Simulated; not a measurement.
# Pb2C2O6, a composed functional: a self-consistent calculation at fixed positions

Program: an electronic-structure code (development build), plane waves with its own PAW datasets. The cell is a known structure type with other elements put in, at an estimated volume. It was generated, and needn't be a real material.

## Input

Lengths are in Å, energies in eV and positions fractional. Keys for the starting density, mixing and convergence are left out.

```yaml
crystal:
  lattice:
    - [4.153018, 0.0, 0.0]
    - [0.0, 4.916326, 0.0]
    - [-1.651279, 0.0, 5.668967]
  atoms:
    - { symbol: Pb, position: [0.6458, 0.25, 0.2806] }
    - { symbol: Pb, position: [0.3542, 0.75, 0.7194] }
    - { symbol: C, position: [0.0857, 0.75, 0.1756] }
    - { symbol: C, position: [0.9143, 0.25, 0.8244] }
    - { symbol: O, position: [0.7408, 0.75, 0.1409] }
    - { symbol: O, position: [0.2592, 0.25, 0.8591] }
    - { symbol: O, position: [0.1996, 0.527, 0.3269] }
    - { symbol: O, position: [0.8004, 0.027, 0.6731] }
    - { symbol: O, position: [0.8004, 0.473, 0.6731] }
    - { symbol: O, position: [0.1996, 0.973, 0.3269] }
kpoints:
  mp_grid: { grid: [3, 3, 2], shift: [0, 0, 0] }
magnetization:
  spin_polarized: false
scf:
  occupations: { method: fermi_dirac }
hamiltonian:
  pseudopotentials: { kind: paw }
  xc: { exchange: pbesol, correlation: pbesol, exx: { coeff: 0.447 } }
basis:
  ecutwfc: 420
```

## Result

The hybrid ran on the mesh above. Its free energy and density were then corrected to a 5×4×3 mesh, by adding the change that a PBEsol run showed between the two meshes.

- Free energy: -27534.3350 eV per cell, -2753.4335 eV per atom (its zero depends on the PAW datasets)
- Valence electrons: 72
- k-points at the start of the run: 8
- Spin: not polarised

Electrons near each atom are the smooth valence density's integral over a sphere (radii in Å: Pb 1.40, C 1.06, O 0.95). The spheres may overlap, only waves up to 11 Å⁻¹ are summed, and the values aren't ionic charges.

| Atom | Electrons |
|---|---|
| Pb 1 | 11.83 |
| Pb 2 | 11.83 |
| C 3 | 4.77 |
| C 4 | 4.77 |
| O 5 | 5.83 |
| O 6 | 5.83 |
| O 7 | 5.84 |
| O 8 | 5.84 |
| O 9 | 5.84 |
| O 10 | 5.84 |

Long-wave Fourier components of the smooth valence density, as its integral over the cell times exp(-iG·r), in electrons:

| h k l | d, Å | Re | Im |
|---|---|---|---|
| 0 0 1 | 5.669 | -4.77 | 0.00 |
| 1 0 0 | 3.987 | -1.29 | 0.00 |
| 1 0 -1 | 3.800 | -2.09 | 0.00 |
| 0 1 1 | 3.714 | -2.66 | 0.00 |
| 0 1 -1 | 3.714 | 2.66 | 0.00 |
| 1 1 0 | 3.097 | 8.09 | 0.00 |
| 1 -1 0 | 3.097 | -8.09 | 0.00 |
| 1 1 -1 | 3.006 | -20.7 | 0.00 |
| 1 -1 -1 | 3.006 | 20.7 | 0.00 |
| 1 0 1 | 2.902 | 1.83 | 0.00 |
| 0 0 2 | 2.834 | -27.0 | 0.00 |
| 1 0 -2 | 2.693 | -13.1 | 0.00 |
| 1 1 1 | 2.499 | 2.52 | 0.00 |
| 1 -1 1 | 2.499 | -2.52 | 0.00 |

This state isn't known to be the ground state.
